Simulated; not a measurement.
# O6NiMoPr2, PBE: a self-consistent calculation at fixed positions

Program: an electronic-structure code (development build), plane waves with its own PAW datasets. The cell is a known structure type with other elements put in, then strained and with its atoms displaced. It was generated, and needn't be a real material.

## Input

Lengths are in Å, energies in eV and positions fractional. Keys for the starting density, mixing and convergence are left out.

```yaml
crystal:
  lattice:
    - [0.018221, 5.414132, 0.004187]
    - [5.385939, 0.018221, 0.004931]
    - [2.698572, 2.713198, -3.838414]
  atoms:
    - { symbol: O, position: [0.242603, 0.240064, 0.520069] }
    - { symbol: O, position: [0.750035, 0.758531, 0.485803] }
    - { symbol: Ni, position: [0.500429, 0.492623, 0.996741] }
    - { symbol: Mo, position: [0.006309, 0.995553, 0.003557] }
    - { symbol: Pr, position: [0.747125, 0.247772, 0.498797] }
    - { symbol: Pr, position: [0.252873, 0.752915, 0.498729] }
    - { symbol: O, position: [0.210925, 0.265129, 0.999534] }
    - { symbol: O, position: [0.274365, 0.791802, 0.996613] }
    - { symbol: O, position: [0.784904, 0.71744, 0.007223] }
    - { symbol: O, position: [0.731005, 0.220248, 0.002536] }
kpoints:
  mp_grid: { grid: [4, 4, 5], shift: [0.5, 0.0, 0.0] }
magnetization:
  spin_polarized: false
scf:
  occupations: { method: fermi_dirac, width: 0.1156 }
  lower_state_search: "off"
hamiltonian:
  pseudopotentials: { kind: paw }
  xc: pbe
basis:
  ecutwfc: 420
```

## Result

- Free energy: -28074.5139 eV per cell, -2807.4514 eV per atom (its zero depends on the PAW datasets)
- Energy extrapolated to zero smearing: -28073.8801 eV per cell
- Valence electrons: 94
- k-points at the start of the run: 40
- Spin: not polarised

Electrons near each atom are the smooth valence density's integral over a sphere (radii in Å: O 0.95, Ni 1.38, Mo 1.40, Pr 1.40). The spheres may overlap, only waves up to 11 Å⁻¹ are summed, and the values aren't ionic charges.

| Atom | Electrons |
|---|---|
| O 1 | 5.80 |
| O 2 | 5.81 |
| Ni 3 | 18.39 |
| Mo 4 | 14.73 |
| Pr 5 | 10.42 |
| Pr 6 | 10.41 |
| O 7 | 5.84 |
| O 8 | 5.84 |
| O 9 | 5.78 |
| O 10 | 5.79 |

Long-wave Fourier components of the smooth valence density, as its integral over the cell times exp(-iG·r), in electrons:

| h k l | d, Å | Re | Im |
|---|---|---|---|
| 1 0 0 | 4.429 | -4.42 | -0.27 |
| 1 0 1 | 4.423 | -2.71 | -0.86 |
| 0 1 0 | 4.415 | -3.67 | -0.62 |
| 0 1 1 | 4.407 | -4.23 | -1.11 |
| 0 0 1 | 3.843 | 19.5 | -0.03 |
| 1 1 1 | 3.831 | 18.8 | -0.31 |
| 1 -1 0 | 3.805 | 18.7 | -1.81 |
| 1 1 0 | 2.716 | 20.6 | -0.77 |
| 1 1 2 | 2.710 | 20.7 | 0.31 |
| 2 0 1 | 2.707 | 22.3 | 0.03 |
| 1 -1 1 | 2.704 | 20.4 | -1.58 |
| 1 -1 -1 | 2.704 | 20.5 | -1.89 |
| 0 2 1 | 2.693 | 22.0 | 1.47 |
| 1 0 -1 | 2.317 | -6.61 | 0.20 |

This state isn't known to be the ground state.
